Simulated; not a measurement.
# LuSe, PBE: a self-consistent calculation at fixed positions

Program: an electronic-structure code (development build), plane waves with its own PAW datasets. The cell is a known structure type with other elements put in, then strained and with its atoms displaced. It was generated, and needn't be a real material.

## Input

Lengths are in Å, energies in eV and positions fractional. Keys for the starting density, mixing and convergence are left out.

```yaml
crystal:
  lattice:
    - [3.67208, -0.008357, -0.044944]
    - [-0.008357, 3.615123, 0.034943]
    - [-0.044944, 0.034943, 3.419986]
  atoms:
    - { symbol: Lu, position: [0.499267, 0.520361, 0.548118] }
    - { symbol: Se, position: [0.009479, 0.02163, 0.01496] }
kpoints:
  mp_grid: { grid: [5, 5, 5], shift: [0.5, 0.0, 0.0] }
magnetization:
  spin_polarized: false
scf:
  occupations: { method: fermi_dirac, width: 0.0135 }
  lower_state_search: "off"
hamiltonian:
  pseudopotentials: { kind: paw }
  xc: pbe
basis:
  ecutwfc: 420
```

## Result

- Free energy: -20203.9908 eV per cell, -10101.9954 eV per atom (its zero depends on the PAW datasets)
- Energy extrapolated to zero smearing: -20203.9902 eV per cell
- Valence electrons: 41
- k-points at the start of the run: 63
- Spin: not polarised

Electrons near each atom are the smooth valence density's integral over a sphere (radii in Å: Lu 1.40, Se 1.40). The spheres may overlap, only waves up to 11 Å⁻¹ are summed, and the values aren't ionic charges.

| Atom | Electrons |
|---|---|
| Lu 1 | 22.86 |
| Se 2 | 15.10 |

Long-wave Fourier components of the smooth valence density, as its integral over the cell times exp(-iG·r), in electrons:

| h k l | d, Å | Re | Im |
|---|---|---|---|
| 1 0 0 | 3.671 | -6.82 | -0.83 |
| 0 1 0 | 3.615 | -6.70 | 0.76 |
| 0 0 1 | 3.419 | -5.78 | 4.38 |
| 1 -1 0 | 2.581 | 25.2 | 2.81 |
| 1 1 0 | 2.570 | 25.0 | -3.81 |
| 1 0 -1 | 2.534 | 24.3 | 4.98 |
| 0 1 1 | 2.509 | 23.1 | -8.53 |
| 1 0 1 | 2.471 | 23.7 | -5.87 |
| 0 1 -1 | 2.459 | 24.2 | 2.21 |
| 1 -1 -1 | 2.092 | -3.94 | -4.15 |
| 1 1 -1 | 2.058 | -4.79 | -3.09 |
| 1 1 1 | 2.051 | -4.13 | 3.05 |
| 1 -1 1 | 2.029 | -4.71 | 2.01 |
| 2 0 0 | 1.836 | 18.5 | -0.73 |

This state isn't known to be the ground state.
